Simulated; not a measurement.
# W2Ag4F8, r2SCAN: a self-consistent calculation at fixed positions

Program: an electronic-structure code (development build), plane waves with its own PAW datasets. The cell is a known structure type with other elements put in, then strained and with its atoms displaced. It was generated, and needn't be a real material.

## Input

Lengths are in Å, energies in eV and positions fractional. Keys for the starting density, mixing and convergence are left out.

```yaml
crystal:
  lattice:
    - [0.191663, 4.813851, 4.93354]
    - [5.152072, 0.112622, 5.01258]
    - [5.079556, 4.820375, 0.185139]
  atoms:
    - { symbol: W, position: [0.009266, 0.974509, 0.009408] }
    - { symbol: W, position: [0.247949, 0.250233, 0.252253] }
    - { symbol: Ag, position: [0.633059, 0.62287, 0.635518] }
    - { symbol: Ag, position: [0.134196, 0.629723, 0.624602] }
    - { symbol: Ag, position: [0.626026, 0.619567, 0.14071] }
    - { symbol: Ag, position: [0.624045, 0.135738, 0.578989] }
    - { symbol: F, position: [0.368011, 0.358623, 0.347821] }
    - { symbol: F, position: [0.335997, 0.868035, 0.9114] }
    - { symbol: F, position: [0.352324, 0.36219, 0.899717] }
    - { symbol: F, position: [0.883219, 0.357699, 0.870314] }
    - { symbol: F, position: [0.912051, 0.361343, 0.342768] }
    - { symbol: F, position: [0.880341, 0.891355, 0.894065] }
    - { symbol: F, position: [0.361301, 0.913629, 0.361434] }
    - { symbol: F, position: [0.881845, 0.87692, 0.35172] }
kpoints:
  mp_grid: { grid: [3, 3, 3], shift: [0.0, 0.5, 0.0] }
magnetization:
  spin_polarized: false
scf:
  occupations: { method: fermi_dirac }
  lower_state_search: "off"
hamiltonian:
  pseudopotentials: { kind: paw }
  xc: r2scan
total_charge: -2
basis:
  ecutwfc: 500
```

## Result

- Free energy: -57656.4765 eV per cell, -4118.3198 eV per atom (its zero depends on the PAW datasets)
- Energy extrapolated to zero smearing: -57656.2158 eV per cell
- Valence electrons: 162
- k-points at the start of the run: 14
- Spin: not polarised

Electrons near each atom are the smooth valence density's integral over a sphere (radii in Å: W 1.40, Ag 1.40, F 0.96). The spheres may overlap, only waves up to 11 Å⁻¹ are summed, and the values aren't ionic charges.

| Atom | Electrons |
|---|---|
| W 1 | 13.14 |
| W 2 | 13.20 |
| Ag 3 | 17.94 |
| Ag 4 | 17.95 |
| Ag 5 | 17.96 |
| Ag 6 | 17.97 |
| F 7 | 6.80 |
| F 8 | 6.83 |
| F 9 | 6.77 |
| F 10 | 6.72 |
| F 11 | 6.82 |
| F 12 | 6.78 |
| F 13 | 6.79 |
| F 14 | 6.80 |

Long-wave Fourier components of the smooth valence density, as its integral over the cell times exp(-iG·r), in electrons:

| h k l | d, Å | Re | Im |
|---|---|---|---|
| 1 1 1 | 5.824 | -6.68 | -10.1 |
| 0 1 0 | 5.646 | -10.6 | 9.94 |
| 0 0 1 | 5.543 | -10.9 | 2.72 |
| 1 0 0 | 5.536 | -8.24 | 7.78 |
| 0 1 1 | 5.013 | -4.51 | 0.30 |
| 1 1 0 | 4.875 | 1.35 | 1.04 |
| 1 0 1 | 4.759 | 4.47 | -0.71 |
| 1 2 1 | 3.591 | 18.3 | 1.65 |
| 1 1 2 | 3.493 | 16.5 | 10.0 |
| 2 1 1 | 3.442 | 17.8 | 6.85 |
| 1 -1 0 | 3.412 | 17.2 | -3.73 |
| 1 0 -1 | 3.406 | 17.7 | -5.34 |
| 0 1 -1 | 3.370 | 17.2 | 6.92 |
| 1 2 2 | 3.073 | 27.4 | -21.8 |

This state isn't known to be the ground state.
